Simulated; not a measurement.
# Sn3Zn3Li3, PBE with spin-orbit coupling: a self-consistent calculation at fixed positions

Program: an electronic-structure code (development build), plane waves with its own PAW datasets. The cell is a known structure type with other elements put in, then strained and with its atoms displaced. It was generated, and needn't be a real material.

## Input

Lengths are in Å, energies in eV and positions fractional. Keys for the starting density, mixing and convergence are left out.

```yaml
crystal:
  lattice:
    - [2.120983, 3.758386, -0.027449]
    - [-2.278291, 3.849208, 0.025749]
    - [-0.116473, -0.002148, 9.593164]
  atoms:
    - { symbol: Sn, position: [0.955529, 0.002592, 0.00451] }
    - { symbol: Zn, position: [0.024577, 0.998598, 0.288223] }
    - { symbol: Zn, position: [0.985296, 0.038278, 0.720214] }
    - { symbol: Li, position: [0.357372, 0.297785, 0.494507] }
    - { symbol: Zn, position: [0.708456, 0.634789, 0.997611] }
    - { symbol: Li, position: [0.316131, 0.359425, 0.138437] }
    - { symbol: Li, position: [0.32303, 0.348039, 0.838607] }
    - { symbol: Sn, position: [0.661048, 0.697085, 0.369267] }
    - { symbol: Sn, position: [0.689217, 0.65197, 0.641792] }
kpoints:
  mp_grid: { grid: [5, 5, 2], shift: [0.0, 0.5, 0.0] }
magnetization:
  noncollinear: true
  spin_orbit: true
scf:
  occupations: { method: fermi_dirac }
hamiltonian:
  pseudopotentials: { kind: paw_fr }
  xc: pbe
basis:
  ecutwfc: 420
```

## Result

- Free energy: -28651.1357 eV per cell, -3183.4595 eV per atom (its zero depends on the PAW datasets)
- Energy extrapolated to zero smearing: -28651.1141 eV per cell
- Valence electrons: 87
- k-points at the start of the run: 26
- Spin: spinor wavefunctions, with every site's spin moment under 0.01 μB

Electrons near each atom are the smooth valence density's integral over a sphere (radii in Å: Sn 1.40, Zn 1.40, Li 1.40). The spheres may overlap, only waves up to 11 Å⁻¹ are summed, and the values aren't ionic charges.

| Atom | Electrons |
|---|---|
| Sn 1 | 12.59 |
| Zn 2 | 11.38 |
| Zn 3 | 11.40 |
| Li 4 | 2.76 |
| Zn 5 | 11.49 |
| Li 6 | 2.74 |
| Li 7 | 2.72 |
| Sn 8 | 12.50 |
| Sn 9 | 12.49 |

Long-wave Fourier components of the smooth valence density, as its integral over the cell times exp(-iG·r), in electrons:

| h k l | d, Å | Re | Im |
|---|---|---|---|
| 0 0 1 | 9.591 | 3.01 | 0.66 |
| 0 0 2 | 4.795 | 0.40 | 0.84 |
| 0 1 0 | 3.875 | 10.3 | 16.8 |
| 1 1 0 | 3.801 | 8.40 | -18.4 |
| 1 0 0 | 3.739 | 13.7 | 22.9 |
| 0 1 1 | 3.619 | 6.95 | -6.22 |
| 0 1 -1 | 3.567 | 1.22 | -1.18 |
| 1 1 -1 | 3.535 | 6.37 | 5.61 |
| 1 1 1 | 3.533 | 8.21 | 5.69 |
| 1 0 -1 | 3.509 | 11.6 | -0.47 |
| 1 0 1 | 3.459 | 5.27 | 0.95 |
| 0 0 3 | 3.197 | 36.8 | -3.69 |
| 0 1 2 | 3.045 | -13.3 | 7.63 |
| 0 1 -2 | 2.984 | -9.09 | 2.78 |

This state isn't known to be the ground state.
